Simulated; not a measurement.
# O4YIBi2, a composed functional: a self-consistent calculation at fixed positions

Program: an electronic-structure code (development build), plane waves with its own PAW datasets. The cell is a known structure type with other elements put in, at an estimated volume. It was generated, and needn't be a real material.

## Input

Lengths are in Å, energies in eV and positions fractional. Keys for the starting density, mixing and convergence are left out.

```yaml
crystal:
  lattice:
    - [3.994192, 0.0, 0.0]
    - [0.0, 3.994192, 0.0]
    - [0.0, 0.0, 9.219442]
  atoms:
    - { symbol: O, position: [0.5, 0.0, 0.846] }
    - { symbol: O, position: [0.0, 0.5, 0.846] }
    - { symbol: O, position: [0.5, 0.0, 0.154] }
    - { symbol: O, position: [0.0, 0.5, 0.154] }
    - { symbol: "Y", position: [0.0, 0.0, 0.0] }
    - { symbol: I, position: [0.0, 0.0, 0.5] }
    - { symbol: Bi, position: [0.5, 0.5, 0.7193] }
    - { symbol: Bi, position: [0.5, 0.5, 0.2807] }
kpoints:
  mp_grid: { grid: [5, 5, 2], shift: [0.0, 0.0, 0.5] }
magnetization:
  spin_polarized: false
scf:
  occupations: { method: fermi_dirac }
  lower_state_search: "off"
hamiltonian:
  pseudopotentials: { kind: paw }
  xc: { exchange: rpbe, correlation: lyp }
basis:
  ecutwfc: 420
```

## Result

- Free energy: -38449.5492 eV per cell, -4806.1937 eV per atom (its zero depends on the PAW datasets)
- Energy extrapolated to zero smearing: -38449.5491 eV per cell
- Valence electrons: 82
- k-points at the start of the run: 6
- Spin: not polarised

Electrons near each atom are the smooth valence density's integral over a sphere (radii in Å: O 0.95, Y 1.40, I 1.40, Bi 1.40). The spheres may overlap, only waves up to 11 Å⁻¹ are summed, and the values aren't ionic charges.

| Atom | Electrons |
|---|---|
| O 1 | 5.66 |
| O 2 | 5.66 |
| O 3 | 5.66 |
| O 4 | 5.66 |
| Y 5 | 8.75 |
| I 6 | 15.21 |
| Bi 7 | 12.65 |
| Bi 8 | 12.65 |

Long-wave Fourier components of the smooth valence density, as the integral over the cell of the density times exp(-iG·r), in electrons:

| h k l | d, Å | Re | Im |
|---|---|---|---|
| 0 0 1 | 9.219 | 2.03 | 0.00 |
| 0 0 2 | 4.610 | -7.02 | 0.00 |
| 0 1 0 | 3.994 | -0.56 | 0.00 |
| 1 0 0 | 3.994 | -0.56 | 0.00 |
| 0 1 1 | 3.665 | -1.70 | 0.00 |
| 0 1 -1 | 3.665 | -1.70 | 0.00 |
| 1 0 1 | 3.665 | -1.70 | 0.00 |
| 1 0 -1 | 3.665 | -1.70 | 0.00 |
| 0 0 3 | 3.073 | -14.1 | 0.00 |
| 0 1 2 | 3.019 | 30.1 | 0.00 |
| 0 1 -2 | 3.019 | 30.1 | 0.00 |
| 1 0 2 | 3.019 | 30.1 | 0.00 |
| 1 0 -2 | 3.019 | 30.1 | 0.00 |
| 1 1 0 | 2.824 | 11.7 | 0.00 |

This state isn't known to be the ground state.
